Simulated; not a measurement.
# Si4Dy2, r2SCAN +U: a self-consistent calculation at fixed positions

Program: an electronic-structure code (development build), plane waves with its own PAW datasets. The cell matches entry 4343677 of the Crystallography Open Database, at 0.968 times its volume per atom.

## Input

Lengths are in Å, energies in eV and positions fractional. Keys for the starting density, mixing and convergence are left out.

```yaml
crystal:
  lattice:
    - [3.78903716, 0.0, 0.0]
    - [-1.89451858, 3.28140511, 0.0]
    - [0.0, 0.0, 8.15187106]
  atoms:
    - { symbol: Si, position: [0.3333, 0.6667, 0.25] }
    - { symbol: Si, position: [0.3333, 0.6667, 0.75] }
    - { symbol: Si, position: [0.6666, 0.3333, 0.25] }
    - { symbol: Si, position: [0.6666, 0.3333, 0.75] }
    - { symbol: Dy, position: [0.0, 0.0, 0.0], spin: 5.0 }
    - { symbol: Dy, position: [0.0, 0.0, 0.5], spin: -5.0 }
kpoints:
  mp_grid: { grid: [6, 6, 3], shift: [0.0, 0.0, 0.0] }
magnetization:
  spin_polarized: true
scf:
  occupations: { method: gaussian, width: 0.0821 }
hamiltonian:
  pseudopotentials: { kind: paw }
  xc: r2scan
  hubbard:
    projectors: all-electron-ortho-atomic
    sites: [{ species: Dy, l: f, u_eff: 7.16 }]
basis:
  ecutwfc: 500
```

## Result

- Free energy: -23794.3742 eV per cell, -3965.7290 eV per atom (its zero depends on the PAW datasets)
- Energy extrapolated to zero smearing: -23794.3700 eV per cell
- Valence electrons: 56
- k-points at the start of the run: 26
- Spin: collinear
- Total spin moment of the cell: about 0.0 μB

Electrons near each atom are the smooth valence density's integral over a sphere (radii in Å: Si 1.40, Dy 1.40). The spheres may overlap, only waves up to 11 Å⁻¹ are summed, and the values aren't ionic charges. The spin moments are the program's own, from other spheres that don't overlap.

| Atom | Electrons | Spin moment, μB |
|---|---|---|
| Si 1 | 4.08 | 0.00 |
| Si 2 | 4.08 | 0.00 |
| Si 3 | 4.08 | 0.00 |
| Si 4 | 4.08 | 0.00 |
| Dy 5 | 17.89 | 5.13 |
| Dy 6 | 17.89 | -5.13 |

Long-wave Fourier components of the smooth valence density, as the integral over the cell of the density times exp(-iG·r), in electrons:

| h k l | d, Å | Re | Im |
|---|---|---|---|
| 0 0 2 | 4.076 | 21.9 | 0.00 |
| 0 1 0 | 3.281 | 23.8 | 0.00 |
| 1 0 0 | 3.281 | 23.8 | 0.00 |
| 1 -1 0 | 3.281 | 23.8 | 0.00 |
| 0 1 2 | 2.556 | 23.1 | 0.00 |
| 0 1 -2 | 2.556 | 23.1 | 0.00 |
| 1 0 2 | 2.556 | 23.1 | 0.00 |
| 1 0 -2 | 2.556 | 23.1 | 0.00 |
| 1 -1 2 | 2.556 | 23.1 | 0.00 |
| 1 -1 -2 | 2.556 | 23.1 | 0.00 |
| 0 0 4 | 2.038 | 17.5 | 0.00 |
| 1 1 0 | 1.895 | 15.5 | 0.00 |
| 1 -2 0 | 1.895 | 15.5 | 0.00 |
| 2 -1 0 | 1.895 | 15.6 | 0.00 |

This state isn't known to be the ground state. An open f shell has many self-consistent states, and a run often ends in a higher one.
